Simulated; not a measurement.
# Bi2Na6, r2SCANh: a self-consistent calculation at fixed positions

Program: an electronic-structure code (development build), plane waves with its own PAW datasets. The cell is strained, with displaced atoms. It was generated, and needn't be a real material.

## Input

Lengths are in Å, energies in eV and positions fractional. Keys for the starting density, mixing and convergence are left out.

```yaml
crystal:
  lattice:
    - [5.436472, -0.097073, -0.064854]
    - [-2.802304, 4.857801, 0.006542]
    - [-0.114935, -0.052971, 10.066499]
  atoms:
    - { symbol: Bi, position: [0.335757, 0.626094, 0.243358] }
    - { symbol: Bi, position: [0.704339, 0.358721, 0.758142] }
    - { symbol: Na, position: [0.002884, 0.020449, 0.276722] }
    - { symbol: Na, position: [0.018178, 0.018752, 0.725828] }
    - { symbol: Na, position: [0.296874, 0.659648, 0.585686] }
    - { symbol: Na, position: [0.661433, 0.347498, 0.100885] }
    - { symbol: Na, position: [0.375979, 0.682272, 0.929763] }
    - { symbol: Na, position: [0.690325, 0.369429, 0.431474] }
kpoints:
  mp_grid: { grid: [3, 3, 1], shift: [0, 0, 0] }
magnetization:
  spin_polarized: false
scf:
  occupations: { method: fermi_dirac }
hamiltonian:
  pseudopotentials: { kind: paw }
  xc: r2scanh
basis:
  ecutwfc: 500
```

## Result

The hybrid ran on the mesh above. Its free energy and density were then corrected to a 4×4×2 mesh, by adding the change that an r2SCAN run showed between the two meshes.

- Free energy: -33754.9977 eV per cell, -4219.3747 eV per atom (its zero depends on the PAW datasets)
- Valence electrons: 84
- k-points at the start of the run: 5
- Spin: not polarised

Electrons near each atom are the smooth valence density's integral over a sphere (radii in Å: Bi 1.40, Na 1.40). The spheres may overlap, only waves up to 11 Å⁻¹ are summed, and the values aren't ionic charges.

| Atom | Electrons |
|---|---|
| Bi 1 | 12.94 |
| Bi 2 | 12.92 |
| Na 3 | 8.27 |
| Na 4 | 8.25 |
| Na 5 | 8.20 |
| Na 6 | 8.20 |
| Na 7 | 8.19 |
| Na 8 | 8.20 |

Long-wave Fourier components of the smooth valence density, as the integral over the cell of the density times exp(-iG·r), in electrons:

| h k l | d, Å | Re | Im |
|---|---|---|---|
| 0 0 1 | 10.064 | -1.91 | -0.57 |
| 0 0 2 | 5.032 | -22.6 | -1.92 |
| 0 1 0 | 4.807 | -17.3 | -1.07 |
| 1 -1 0 | 4.803 | -8.17 | 1.60 |
| 1 0 0 | 4.660 | -8.40 | 1.06 |
| 1 -1 -1 | 4.361 | -8.01 | 5.81 |
| 0 1 -1 | 4.357 | -5.32 | -1.15 |
| 0 1 1 | 4.319 | 2.91 | 3.09 |
| 1 -1 1 | 4.309 | 7.14 | -1.99 |
| 1 0 -1 | 4.270 | 0.06 | -2.11 |
| 1 0 1 | 4.187 | -12.5 | 2.99 |
| 1 -1 -2 | 3.501 | -11.9 | -3.77 |
| 0 1 -2 | 3.495 | -9.02 | 2.54 |
| 1 0 -2 | 3.464 | -9.89 | -0.17 |

This state isn't known to be the ground state.
